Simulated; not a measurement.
# FeAlF5Y, a composed functional: a self-consistent calculation at fixed positions

Program: an electronic-structure code (development build), plane waves with its own PAW datasets. The cell is a crystal's, with a point defect. It was generated, and needn't be a real material.

## Input

Lengths are in Å, energies in eV and positions fractional. Keys for the starting density, mixing and convergence are left out.

```yaml
crystal:
  lattice:
    - [-0.068931, -0.010609, 3.909774]
    - [4.016395, -3.336295, 1.892162]
    - [3.962547, 3.189251, -2.03611]
  atoms:
    - { symbol: Fe, position: [0.000582, 0.002511, 0.006059] }
    - { symbol: Al, position: [0.99576, 0.498366, 0.503276] }
    - { symbol: F, position: [0.010457, 0.73003, 0.748139] }
    - { symbol: F, position: [0.010183, 0.255298, 0.254707] }
    - { symbol: F, position: [0.499491, 0.489096, 0.497411] }
    - { symbol: F, position: [0.708566, 0.794035, 0.212705] }
    - { symbol: F, position: [0.27687, 0.206285, 0.787494] }
    - { symbol: "Y", position: [0.385813, 0.336219, 0.137202] }
kpoints:
  mp_grid: { grid: [5, 4, 4], shift: [0.0, 0.0, 0.0] }
magnetization:
  spin_polarized: false
scf:
  occupations: { method: cold, width: 0.2782 }
  lower_state_search: "off"
hamiltonian:
  pseudopotentials: { kind: paw }
  xc: { exchange: { slater: 0.22, rpbe: 0.78 }, correlation: pbe }
total_charge: -2
basis:
  ecutwfc: 420
```

## Result

- Free energy: -12818.5275 eV per cell, -1602.3159 eV per atom (its zero depends on the PAW datasets)
- Energy extrapolated to zero smearing: -12818.5193 eV per cell
- Valence electrons: 67
- k-points at the start of the run: 42
- Spin: not polarised

Electrons near each atom are the smooth valence density's integral over a sphere (radii in Å: Fe 1.40, Al 1.40, F 0.96, Y 1.40). The spheres may overlap, only waves up to 11 Å⁻¹ are summed, and the values aren't ionic charges.

| Atom | Electrons |
|---|---|
| Fe 1 | 15.88 |
| Al 2 | 3.55 |
| F 3 | 6.77 |
| F 4 | 6.92 |
| F 5 | 6.85 |
| F 6 | 6.74 |
| F 7 | 6.85 |
| Y 8 | 9.87 |

Long-wave Fourier components of the smooth valence density, as its integral over the cell times exp(-iG·r), in electrons:

| h k l | d, Å | Re | Im |
|---|---|---|---|
| 0 1 0 | 5.138 | 4.51 | -7.74 |
| 0 0 1 | 4.953 | 14.2 | -6.75 |
| 0 1 1 | 3.986 | 13.5 | -1.94 |
| 1 0 -1 | 3.560 | 5.83 | -6.64 |
| 1 1 0 | 3.460 | 4.00 | 5.78 |
| 1 1 -1 | 3.361 | 10.1 | 2.66 |
| 1 0 0 | 3.341 | 11.6 | -4.73 |
| 0 1 -1 | 3.256 | 21.3 | -4.45 |
| 1 -1 -1 | 2.626 | -2.65 | 4.27 |
| 1 0 -2 | 2.584 | -3.09 | -1.59 |
| 0 2 0 | 2.569 | -4.67 | 3.24 |
| 1 2 0 | 2.555 | -3.11 | -3.04 |
| 1 1 1 | 2.500 | -2.99 | 2.43 |
| 0 2 1 | 2.493 | 11.7 | 2.31 |

This state isn't known to be the ground state.
